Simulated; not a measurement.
# Ge4Na4Ca4, a composed functional: a self-consistent calculation at fixed positions

Program: an electronic-structure code (development build), plane waves with its own PAW datasets. The cell is a known structure type with other elements put in, at an estimated volume. It was generated, and needn't be a real material.

## Input

Lengths are in Å, energies in eV and positions fractional. Keys for the starting density, mixing and convergence are left out.

```yaml
crystal:
  lattice:
    - [7.809589, 0.0, 0.0]
    - [0.0, 4.762038, 0.0]
    - [0.0, 0.0, 8.832502]
  atoms:
    - { symbol: Ge, position: [0.2656, 0.25, 0.3937] }
    - { symbol: Ge, position: [0.2344, 0.75, 0.8937] }
    - { symbol: Ge, position: [0.7656, 0.25, 0.1063] }
    - { symbol: Ge, position: [0.7344, 0.75, 0.6063] }
    - { symbol: Na, position: [0.0213, 0.25, 0.6785] }
    - { symbol: Na, position: [0.4787, 0.75, 0.1785] }
    - { symbol: Na, position: [0.5213, 0.25, 0.8215] }
    - { symbol: Na, position: [0.9787, 0.75, 0.3215] }
    - { symbol: Ca, position: [0.1488, 0.25, 0.0737] }
    - { symbol: Ca, position: [0.3512, 0.75, 0.5737] }
    - { symbol: Ca, position: [0.6488, 0.25, 0.4263] }
    - { symbol: Ca, position: [0.8512, 0.75, 0.9263] }
kpoints:
  mp_grid: { grid: [3, 4, 2], shift: [0.5, 0.5, 0.5] }
magnetization:
  spin_polarized: false
scf:
  occupations: { method: fermi_dirac }
  lower_state_search: "off"
hamiltonian:
  pseudopotentials: { kind: paw }
  xc: { exchange: b88, correlation: pbe }
basis:
  ecutwfc: 420
```

## Result

- Free energy: -30463.3862 eV per cell, -2538.6155 eV per atom (its zero depends on the PAW datasets)
- Energy extrapolated to zero smearing: -30463.1579 eV per cell
- Valence electrons: 132
- k-points at the start of the run: 4
- Spin: not polarised

Electrons near each atom are the smooth valence density's integral over a sphere (radii in Å: Ge 1.40, Na 1.40, Ca 1.40). The spheres may overlap, only waves up to 11 Å⁻¹ are summed, and the values aren't ionic charges.

| Atom | Electrons |
|---|---|
| Ge 1 | 12.84 |
| Ge 2 | 12.84 |
| Ge 3 | 12.84 |
| Ge 4 | 12.84 |
| Na 5 | 8.25 |
| Na 6 | 8.25 |
| Na 7 | 8.25 |
| Na 8 | 8.25 |
| Ca 9 | 8.48 |
| Ca 10 | 8.48 |
| Ca 11 | 8.48 |
| Ca 12 | 8.48 |

Long-wave Fourier components of the smooth valence density, as its integral over the cell times exp(-iG·r), in electrons:

| h k l | d, Å | Re | Im |
|---|---|---|---|
| 1 0 1 | 5.851 | 7.47 | 0.00 |
| 1 0 -1 | 5.851 | 7.47 | 0.00 |
| 0 0 2 | 4.416 | 9.41 | 0.00 |
| 0 1 1 | 4.192 | -14.0 | 0.00 |
| 0 1 -1 | 4.192 | 14.0 | 0.00 |
| 2 0 0 | 3.905 | -23.5 | 0.00 |
| 1 0 2 | 3.844 | 22.5 | 0.00 |
| 1 0 -2 | 3.844 | -22.5 | 0.00 |
| 1 1 1 | 3.693 | 16.8 | 0.00 |
| 1 1 -1 | 3.693 | 16.8 | 0.00 |
| 1 -1 1 | 3.693 | -16.8 | 0.00 |
| 1 -1 -1 | 3.693 | -16.8 | 0.00 |
| 2 0 1 | 3.571 | 1.04 | 0.00 |
| 2 0 -1 | 3.571 | -1.04 | 0.00 |

This state isn't known to be the ground state.
